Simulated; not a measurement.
# RuO2, PBE: a self-consistent calculation at fixed positions

Program: an electronic-structure code (development build), plane waves with its own PAW datasets. The system is an isolated atom, molecule or cluster in a periodic box.

## Input

Lengths are in Å, energies in eV and positions fractional. Keys for the starting density, mixing and convergence are left out.

```yaml
crystal:
  lattice:
    - [10.046351, 0.0, 0.0]
    - [0.0, 10.490516, 0.0]
    - [0.0, 0.0, 11.368193]
  atoms:
    - { symbol: Ru, position: [0.501663611, 0.501846845, 0.50060024], spin: 2 }
    - { symbol: O, position: [0.41958903, 0.598176237, 0.370801101] }
    - { symbol: O, position: [0.58041097, 0.401823763, 0.629198899] }
kpoints:
  mp_grid: { grid: [1, 1, 1], shift: [0.0, 0.0, 0.0] }
magnetization:
  spin_polarized: true
scf:
  occupations: { method: fermi_dirac }
hamiltonian:
  pseudopotentials: { kind: paw }
  xc: pbe
basis:
  ecutwfc: 420
```

## Result

- Free energy: -7005.2713 eV per cell, -2335.0904 eV per atom (its zero depends on the PAW datasets)
- Energy extrapolated to zero smearing: -7005.2644 eV per cell
- Valence electrons: 28
- k-points at the start of the run: 1
- Spin: collinear, with every site's spin moment under 0.01 μB

Electrons near each atom are the smooth valence density's integral over a sphere (radii in Å: Ru 1.40, O 0.95). The spheres may overlap, only waves up to 11 Å⁻¹ are summed, and the values aren't ionic charges.

| Atom | Electrons |
|---|---|
| Ru 1 | 14.75 |
| O 2 | 5.35 |
| O 3 | 5.35 |

Long-wave Fourier components of the smooth valence density, as its integral over the cell times exp(-iG·r), in electrons:

| h k l | d, Å | Re | Im |
|---|---|---|---|
| 0 0 1 | 11.368 | -23.2 | 0.05 |
| 0 1 0 | 10.491 | -24.7 | 0.17 |
| 1 0 0 | 10.046 | -25.3 | 0.15 |
| 0 1 1 | 7.710 | 25.8 | -0.22 |
| 0 1 -1 | 7.710 | 15.8 | -0.11 |
| 1 0 1 | 7.528 | 17.1 | -0.20 |
| 1 0 -1 | 7.528 | 25.4 | -0.09 |
| 1 1 0 | 7.256 | 25.8 | -0.31 |
| 1 -1 0 | 7.256 | 19.1 | 0.02 |
| 1 1 1 | 6.116 | -22.3 | 0.35 |
| 1 1 -1 | 6.116 | -20.5 | 0.25 |
| 1 -1 1 | 6.116 | -9.40 | 0.03 |
| 1 -1 -1 | 6.116 | -24.5 | -0.07 |
| 0 0 2 | 5.684 | 12.7 | -0.10 |

This state isn't known to be the ground state.
